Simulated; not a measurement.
# Sb2Ag2Mg2, a composed functional: a self-consistent calculation at fixed positions

Program: an electronic-structure code (development build), plane waves with its own PAW datasets. The cell matches entry 1543080 of the Crystallography Open Database, at 0.978 times its volume per atom.

## Input

Lengths are in Å, energies in eV and positions fractional. Keys for the starting density, mixing and convergence are left out.

```yaml
crystal:
  lattice:
    - [4.387249, 0.0, 0.0]
    - [0.0, 4.387249, 0.0]
    - [0.0, 0.0, 6.838689]
  atoms:
    - { symbol: Sb, position: [0.25, 0.25, 0.7292] }
    - { symbol: Sb, position: [0.75, 0.75, 0.2708] }
    - { symbol: Ag, position: [0.75, 0.25, 0.0] }
    - { symbol: Ag, position: [0.25, 0.75, 0.0] }
    - { symbol: Mg, position: [0.25, 0.25, 0.333] }
    - { symbol: Mg, position: [0.75, 0.75, 0.667] }
kpoints:
  mp_grid: { grid: [4, 4, 3], shift: [0.0, 0.0, 0.5] }
magnetization:
  spin_polarized: false
scf:
  occupations: { method: fermi_dirac }
  lower_state_search: "off"
hamiltonian:
  pseudopotentials: { kind: paw }
  xc: { exchange: { rpw86: 0.54, rpbe: 0.46 }, correlation: pbesol }
basis:
  ecutwfc: 420
```

## Result

- Free energy: -32172.1318 eV per cell, -5362.0220 eV per atom (its zero depends on the PAW datasets)
- Energy extrapolated to zero smearing: -32172.1066 eV per cell
- Valence electrons: 88
- k-points at the start of the run: 12
- Spin: not polarised

Electrons near each atom are the smooth valence density's integral over a sphere (radii in Å: Sb 1.40, Ag 1.40, Mg 1.40). The spheres may overlap, only waves up to 11 Å⁻¹ are summed, and the values aren't ionic charges.

| Atom | Electrons |
|---|---|
| Sb 1 | 13.28 |
| Sb 2 | 13.28 |
| Ag 3 | 18.11 |
| Ag 4 | 18.11 |
| Mg 5 | 8.85 |
| Mg 6 | 8.85 |

Long-wave Fourier components of the smooth valence density, as the integral over the cell of the density times exp(-iG·r), in electrons:

| h k l | d, Å | Re | Im |
|---|---|---|---|
| 0 0 1 | 6.839 | 22.3 | 0.00 |
| 0 1 1 | 3.693 | 7.34 | 0.00 |
| 0 1 -1 | 3.693 | -7.34 | 0.00 |
| 1 0 1 | 3.693 | 7.34 | 0.00 |
| 1 0 -1 | 3.693 | -7.34 | 0.00 |
| 0 0 2 | 3.419 | 0.98 | 0.00 |
| 1 1 0 | 3.102 | -6.74 | 0.00 |
| 1 -1 0 | 3.102 | 6.74 | 0.00 |
| 1 1 1 | 2.825 | 33.3 | 0.00 |
| 1 1 -1 | 2.825 | 33.3 | 0.00 |
| 1 -1 1 | 2.825 | -33.3 | 0.00 |
| 1 -1 -1 | 2.825 | -33.3 | 0.00 |
| 0 1 2 | 2.697 | 7.33 | 0.00 |
| 0 1 -2 | 2.697 | -7.33 | 0.00 |

This state isn't known to be the ground state.
